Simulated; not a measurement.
# Mo10Si6, PBEsol: a self-consistent calculation at fixed positions

Program: an electronic-structure code (development build), plane waves with its own PAW datasets. The cell is a known structure type with other elements put in, then strained and with its atoms displaced. It was generated, and needn't be a real material.

## Input

Lengths are in Å, energies in eV and positions fractional. Keys for the starting density, mixing and convergence are left out.

```yaml
crystal:
  lattice:
    - [-0.036962, 6.263604, 0.00157]
    - [6.352485, -0.036962, -0.013114]
    - [3.169816, 3.111878, -5.78753]
  atoms:
    - { symbol: Mo, position: [0.797431, 0.301869, 0.701117] }
    - { symbol: Mo, position: [0.297757, 0.472804, 0.705137] }
    - { symbol: Mo, position: [0.466314, 0.954379, 0.74207] }
    - { symbol: Mo, position: [0.970179, 0.811891, 0.703587] }
    - { symbol: Mo, position: [0.69138, 0.512877, 0.269178] }
    - { symbol: Mo, position: [0.186581, 0.680947, 0.284212] }
    - { symbol: Mo, position: [0.020714, 0.198891, 0.248485] }
    - { symbol: Mo, position: [0.543474, 0.050403, 0.269678] }
    - { symbol: Mo, position: [0.985777, 0.974974, 0.004507] }
    - { symbol: Mo, position: [0.48876, 0.491464, 0.029473] }
    - { symbol: Si, position: [0.866508, 0.369196, 0.012804] }
    - { symbol: Si, position: [0.375803, 0.129122, 0.00656] }
    - { symbol: Si, position: [0.118435, 0.615124, 0.001977] }
    - { symbol: Si, position: [0.630475, 0.852819, 0.003881] }
    - { symbol: Si, position: [0.260477, 0.258422, 0.484249] }
    - { symbol: Si, position: [0.763364, 0.74094, 0.487897] }
kpoints:
  mp_grid: { grid: [3, 3, 3], shift: [0.0, 0.5, 0.5] }
magnetization:
  spin_polarized: false
scf:
  occupations: { method: fermi_dirac }
  lower_state_search: "off"
hamiltonian:
  pseudopotentials: { kind: paw }
  xc: pbesol
basis:
  ecutwfc: 420
```

## Result

- Free energy: -52705.5361 eV per cell, -3294.0960 eV per atom (its zero depends on the PAW datasets)
- Energy extrapolated to zero smearing: -52705.3120 eV per cell
- Valence electrons: 164
- k-points at the start of the run: 14
- Spin: not polarised

Electrons near each atom are the smooth valence density's integral over a sphere (radii in Å: Mo 1.40, Si 1.40). The spheres may overlap, only waves up to 11 Å⁻¹ are summed, and the values aren't ionic charges.

| Atom | Electrons |
|---|---|
| Mo 1 | 12.72 |
| Mo 2 | 12.70 |
| Mo 3 | 12.85 |
| Mo 4 | 12.76 |
| Mo 5 | 13.14 |
| Mo 6 | 12.88 |
| Mo 7 | 13.12 |
| Mo 8 | 12.97 |
| Mo 9 | 13.07 |
| Mo 10 | 13.24 |
| Si 11 | 5.03 |
| Si 12 | 4.46 |
| Si 13 | 4.77 |
| Si 14 | 4.73 |
| Si 15 | 3.77 |
| Si 16 | 3.68 |

Long-wave Fourier components of the smooth valence density, as its integral over the cell times exp(-iG·r), in electrons:

| h k l | d, Å | Re | Im |
|---|---|---|---|
| 0 0 1 | 5.782 | 13.1 | -4.59 |
| 0 1 1 | 5.577 | -1.34 | 4.19 |
| 0 1 0 | 5.558 | -2.22 | -0.91 |
| 1 0 0 | 5.508 | 0.76 | 1.98 |
| 1 0 1 | 5.506 | 0.68 | 0.93 |
| 1 -1 0 | 4.486 | -1.03 | 0.06 |
| 1 1 1 | 4.434 | 0.66 | -4.38 |
| 1 -1 -1 | 3.550 | 15.9 | 1.88 |
| 1 -1 1 | 3.539 | 14.0 | -0.25 |
| 1 1 2 | 3.523 | 11.9 | -4.53 |
| 1 1 0 | 3.514 | 16.4 | 5.82 |
| 0 1 2 | 3.301 | -4.45 | 7.38 |
| 0 1 -1 | 3.289 | 6.22 | -3.36 |
| 1 0 -1 | 3.283 | -2.85 | -0.25 |

This state isn't known to be the ground state.
